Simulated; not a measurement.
# S7KP2Ge, LDA: a self-consistent calculation at fixed positions

Program: an electronic-structure code (development build), plane waves with its own PAW datasets. The cell is a known structure type with other elements put in, at an estimated volume. It was generated, and needn't be a real material.

## Input

Lengths are in Å, energies in eV and positions fractional. Keys for the starting density, mixing and convergence are left out.

```yaml
crystal:
  lattice:
    - [4.319159, 4.920296, 0.0]
    - [4.319159, -4.920296, 0.0]
    - [0.965115, 0.0, -6.158906]
  atoms:
    - { symbol: S, position: [0.7083, 0.6281, 0.296] }
    - { symbol: S, position: [0.3719, 0.2917, 0.704] }
    - { symbol: S, position: [0.8905, 0.5137, 0.824] }
    - { symbol: S, position: [0.4863, 0.1095, 0.176] }
    - { symbol: K, position: [0.916, 0.084, 0.5] }
    - { symbol: P, position: [0.9627, 0.6395, 0.0868] }
    - { symbol: P, position: [0.3605, 0.0373, 0.9132] }
    - { symbol: Ge, position: [0.5, 0.5, 0.0] }
    - { symbol: S, position: [0.0375, 0.9625, 0.0] }
    - { symbol: S, position: [0.1772, 0.5294, 0.2538] }
    - { symbol: S, position: [0.4706, 0.8228, 0.7462] }
kpoints:
  mp_grid: { grid: [3, 3, 3], shift: [0.0, 0.0, 0.0] }
magnetization:
  spin_polarized: false
scf:
  occupations: { method: fermi_dirac }
  lower_state_search: "off"
hamiltonian:
  pseudopotentials: { kind: paw }
  xc: lda
basis:
  ecutwfc: 420
```

## Result

- Free energy: -13254.9456 eV per cell, -1204.9951 eV per atom (its zero depends on the PAW datasets)
- Energy extrapolated to zero smearing: -13254.8886 eV per cell
- Valence electrons: 75
- k-points at the start of the run: 10
- Spin: not polarised

Electrons near each atom are the smooth valence density's integral over a sphere (radii in Å: S 1.32, K 1.40, P 1.39, Ge 1.40). The spheres may overlap, only waves up to 11 Å⁻¹ are summed, and the values aren't ionic charges.

| Atom | Electrons |
|---|---|
| S 1 | 5.44 |
| S 2 | 5.44 |
| S 3 | 5.43 |
| S 4 | 5.43 |
| K 5 | 7.78 |
| P 6 | 5.80 |
| P 7 | 5.80 |
| Ge 8 | 12.72 |
| S 9 | 5.53 |
| S 10 | 5.44 |
| S 11 | 5.44 |

Long-wave Fourier components of the smooth valence density, as its integral over the cell times exp(-iG·r), in electrons:

| h k l | d, Å | Re | Im |
|---|---|---|---|
| 0 1 0 | 6.447 | -8.46 | 0.84 |
| 1 0 0 | 6.447 | -8.46 | -0.84 |
| 0 0 1 | 6.159 | 17.8 | 0.00 |
| 1 -1 0 | 4.920 | 12.2 | -5.23 |
| 0 1 1 | 4.739 | -8.95 | 8.60 |
| 1 0 1 | 4.739 | -8.95 | -8.60 |
| 1 1 0 | 4.267 | 4.06 | 0.00 |
| 1 0 -1 | 4.214 | -13.9 | -1.17 |
| 0 1 -1 | 4.214 | -13.9 | 1.17 |
| 1 -1 1 | 3.844 | 5.14 | -12.1 |
| 1 -1 -1 | 3.844 | 5.14 | -12.1 |
| 1 1 1 | 3.793 | 9.39 | 0.00 |
| 1 1 -1 | 3.278 | -1.28 | 0.00 |
| 0 2 0 | 3.224 | 18.1 | -9.54 |

This state isn't known to be the ground state.
